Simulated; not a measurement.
# NdNi3, r2SCAN: a self-consistent calculation at fixed positions

Program: an electronic-structure code (development build), plane waves with its own PAW datasets. The cell is a known structure type with other elements put in, at an estimated volume. It was generated, and needn't be a real material.

## Input

Lengths are in Å, energies in eV and positions fractional. Keys for the starting density, mixing and convergence are left out.

```yaml
crystal:
  lattice:
    - [3.96585423, 0.0, 0.0]
    - [0.0, 3.96585423, 0.0]
    - [0.0, 0.0, 3.96585423]
  atoms:
    - { symbol: Nd, position: [0.0, 0.0, 0.0] }
    - { symbol: Ni, position: [0.0, 0.5, 0.5] }
    - { symbol: Ni, position: [0.5, 0.0, 0.5] }
    - { symbol: Ni, position: [0.5, 0.5, 0.0] }
kpoints:
  mp_grid: { grid: [5, 5, 5], shift: [0.0, 0.0, 0.0] }
magnetization:
  spin_polarized: true
scf:
  occupations: { method: fermi_dirac, width: 0.1282 }
hamiltonian:
  pseudopotentials: { kind: paw }
  xc: r2scan
basis:
  ecutwfc: 500
```

## Result

- Free energy: -24881.3154 eV per cell, -6220.3289 eV per atom (its zero depends on the PAW datasets)
- Energy extrapolated to zero smearing: -24881.2386 eV per cell
- Valence electrons: 68
- k-points at the start of the run: 63 (the crystal's symmetry wasn't imposed)
- Spin: collinear
- Total spin moment of the cell: about 2.8 μB

Electrons near each atom are the smooth valence density's integral over a sphere (radii in Å: Nd 1.40, Ni 1.38). The spheres may overlap, only waves up to 11 Å⁻¹ are summed, and the values aren't ionic charges. The spin moments are the program's own, from other spheres that don't overlap.

| Atom | Electrons | Spin moment, μB |
|---|---|---|
| Nd 1 | 11.76 | 3.05 |
| Ni 2 | 17.49 | -0.19 |
| Ni 3 | 17.49 | -0.19 |
| Ni 4 | 17.49 | -0.19 |

Long-wave Fourier components of the smooth valence density, as the integral over the cell of the density times exp(-iG·r), in electrons:

| h k l | d, Å | Re | Im |
|---|---|---|---|
| 0 0 1 | 3.966 | -6.47 | 0.00 |
| 0 1 0 | 3.966 | -6.47 | 0.00 |
| 1 0 0 | 3.966 | -6.47 | 0.00 |
| 0 1 1 | 2.804 | -7.20 | 0.00 |
| 0 1 -1 | 2.804 | -7.20 | 0.00 |
| 1 0 1 | 2.804 | -7.20 | 0.00 |
| 1 0 -1 | 2.804 | -7.20 | 0.00 |
| 1 1 0 | 2.804 | -7.20 | 0.00 |
| 1 -1 0 | 2.804 | -7.20 | 0.00 |
| 1 1 1 | 2.290 | 39.1 | 0.00 |
| 1 1 -1 | 2.290 | 39.1 | 0.00 |
| 1 -1 1 | 2.290 | 39.1 | 0.00 |
| 1 -1 -1 | 2.290 | 39.1 | 0.00 |
| 0 0 2 | 1.983 | 34.3 | 0.00 |

This state isn't known to be the ground state. An open f shell has many self-consistent states, and a run often ends in a higher one.
